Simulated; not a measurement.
# La2Fe2As2O2, r2SCAN +U: a self-consistent calculation at fixed positions

Program: an electronic-structure code (development build), plane waves with its own PAW datasets. The cell is strained, with displaced atoms. It was generated, and needn't be a real material.

## Input

Lengths are in Å, energies in eV and positions fractional. Keys for the starting density, mixing and convergence are left out.

```yaml
crystal:
  lattice:
    - [3.933907, -0.027392, -0.007456]
    - [-0.027392, 3.908882, -0.003884]
    - [-0.016151, -0.008413, 8.553715]
  atoms:
    - { symbol: La, position: [0.254125, 0.232503, 0.13508] }
    - { symbol: La, position: [0.739139, 0.743422, 0.86178] }
    - { symbol: Fe, position: [0.74059, 0.249997, 0.498457], spin: 4.0 }
    - { symbol: Fe, position: [0.26139, 0.745084, 0.50421], spin: 4.0 }
    - { symbol: As, position: [0.250543, 0.255477, 0.649142] }
    - { symbol: As, position: [0.754427, 0.75099, 0.348429] }
    - { symbol: O, position: [0.756774, 0.25067, 0.00772] }
    - { symbol: O, position: [0.248904, 0.739833, 0.003971] }
kpoints:
  mp_grid: { grid: [5, 5, 2], shift: [0.0, 0.5, 0.0] }
magnetization:
  spin_polarized: true
scf:
  occupations: { method: fermi_dirac }
  lower_state_search: full
hamiltonian:
  pseudopotentials: { kind: paw }
  xc: r2scan
  hubbard:
    projectors: all-electron-ortho-atomic
    sites: [{ species: Fe, l: d, u_eff: 5.08 }]
basis:
  ecutwfc: 500
```

## Result

- Free energy: -32372.2351 eV per cell, -4046.5294 eV per atom (its zero depends on the PAW datasets)
- Energy extrapolated to zero smearing: -32372.2349 eV per cell
- Valence electrons: 96
- k-points at the start of the run: 26
- Spin: collinear
- Total spin moment of the cell: about 0.0 μB

Electrons near each atom are the smooth valence density's integral over a sphere (radii in Å: La 1.40, Fe 1.40, As 1.40, O 0.95). The spheres may overlap, only waves up to 11 Å⁻¹ are summed, and the values aren't ionic charges. The spin moments are the program's own, from other spheres that don't overlap.

| Atom | Electrons | Spin moment, μB |
|---|---|---|
| La 1 | 8.47 | 0.00 |
| La 2 | 8.36 | 0.00 |
| Fe 3 | 15.86 | -3.15 |
| Fe 4 | 15.87 | 3.13 |
| As 5 | 14.71 | 0.00 |
| As 6 | 14.65 | 0.00 |
| O 7 | 5.83 | 0.01 |
| O 8 | 5.83 | 0.00 |

Long-wave Fourier components of the smooth valence density, as its integral over the cell times exp(-iG·r), in electrons:

| h k l | d, Å | Re | Im |
|---|---|---|---|
| 0 0 1 | 8.554 | -23.0 | -0.20 |
| 0 0 2 | 4.277 | 27.6 | -1.41 |
| 1 0 0 | 3.934 | -1.71 | -0.04 |
| 0 1 0 | 3.909 | -0.69 | -0.01 |
| 1 0 -1 | 3.579 | -9.58 | 0.51 |
| 1 0 1 | 3.569 | 12.4 | -0.47 |
| 0 1 -1 | 3.558 | -9.39 | 1.03 |
| 0 1 1 | 3.552 | 10.3 | -0.91 |
| 1 0 -2 | 2.901 | 25.8 | -0.57 |
| 1 0 2 | 2.890 | -28.2 | -0.27 |
| 0 1 -2 | 2.888 | 25.1 | -0.29 |
| 0 1 2 | 2.882 | -26.2 | -0.58 |
| 0 0 3 | 2.851 | -0.79 | -0.18 |
| 1 -1 0 | 2.792 | -4.16 | 0.60 |

This state isn't known to be the ground state.
